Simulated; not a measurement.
# Rb4AsO8Li2, PBE: a self-consistent calculation at fixed positions

Program: an electronic-structure code (development build), plane waves with its own PAW datasets. The cell is a crystal's, with a point defect. It was generated, and needn't be a real material.

## Input

Lengths are in Å, energies in eV and positions fractional. Keys for the starting density, mixing and convergence are left out.

```yaml
crystal:
  lattice:
    - [5.959926, 0.033006, 0.019643]
    - [2.946761, -5.86127, 0.004369]
    - [-0.026739, -0.007379, -8.152841]
  atoms:
    - { symbol: Rb, position: [0.39771, 0.200044, 0.995163] }
    - { symbol: Rb, position: [0.583368, 0.794732, 0.492468] }
    - { symbol: As, position: [0.31278, 0.36774, 0.556899] }
    - { symbol: O, position: [0.175597, 0.680105, 0.509561] }
    - { symbol: O, position: [0.81573, 0.307468, 0.041125] }
    - { symbol: Rb, position: [0.932567, 0.123339, 0.339092] }
    - { symbol: Rb, position: [0.028929, 0.912156, 0.846755] }
    - { symbol: O, position: [0.35531, 0.274407, 0.335053] }
    - { symbol: O, position: [0.648344, 0.714168, 0.871366] }
    - { symbol: Li, position: [0.787734, 0.431391, 0.776036] }
    - { symbol: Li, position: [0.225696, 0.558467, 0.266389] }
    - { symbol: O, position: [0.140005, 0.270665, 0.664717] }
    - { symbol: O, position: [0.875813, 0.698597, 0.147287] }
    - { symbol: O, position: [0.582898, 0.271137, 0.652099] }
    - { symbol: O, position: [0.399419, 0.734934, 0.163555] }
kpoints:
  mp_grid: { grid: [4, 3, 3], shift: [0.0, 0.5, 0.5] }
magnetization:
  spin_polarized: false
scf:
  occupations: { method: fermi_dirac }
  lower_state_search: "off"
hamiltonian:
  pseudopotentials: { kind: paw }
  xc: pbe
basis:
  ecutwfc: 420
```

## Result

- Free energy: -22867.6618 eV per cell, -1524.5108 eV per atom (its zero depends on the PAW datasets)
- Energy extrapolated to zero smearing: -22867.3314 eV per cell
- Valence electrons: 105
- k-points at the start of the run: 19
- Spin: not polarised

Electrons near each atom are the smooth valence density's integral over a sphere (radii in Å: Rb 1.40, As 1.40, O 0.95, Li 1.40). The spheres may overlap, only waves up to 11 Å⁻¹ are summed, and the values aren't ionic charges.

| Atom | Electrons |
|---|---|
| Rb 1 | 7.47 |
| Rb 2 | 7.46 |
| As 3 | 16.11 |
| O 4 | 5.59 |
| O 5 | 5.30 |
| Rb 6 | 7.47 |
| Rb 7 | 7.46 |
| O 8 | 5.63 |
| O 9 | 5.30 |
| Li 10 | 3.24 |
| Li 11 | 3.74 |
| O 12 | 5.74 |
| O 13 | 5.22 |
| O 14 | 5.79 |
| O 15 | 5.25 |

Long-wave Fourier components of the smooth valence density, as its integral over the cell times exp(-iG·r), in electrons:

| h k l | d, Å | Re | Im |
|---|---|---|---|
| 0 0 1 | 8.153 | -11.4 | 2.58 |
| 0 1 0 | 5.878 | -8.52 | -11.5 |
| 1 0 0 | 5.340 | -6.28 | -11.6 |
| 1 1 0 | 5.292 | -4.76 | 11.0 |
| 0 1 1 | 4.772 | 14.6 | 7.31 |
| 0 1 -1 | 4.764 | 1.35 | 10.1 |
| 1 0 -1 | 4.481 | 6.11 | 19.4 |
| 1 0 1 | 4.453 | 4.43 | 17.1 |
| 1 1 -1 | 4.449 | 4.27 | -12.5 |
| 1 1 1 | 4.428 | 2.87 | -17.5 |
| 0 0 2 | 4.076 | 10.2 | -7.53 |
| 0 1 2 | 3.352 | -10.6 | 11.0 |
| 0 1 -2 | 3.347 | 2.94 | -15.1 |
| 1 -1 0 | 3.291 | 15.4 | 3.56 |

This state isn't known to be the ground state.
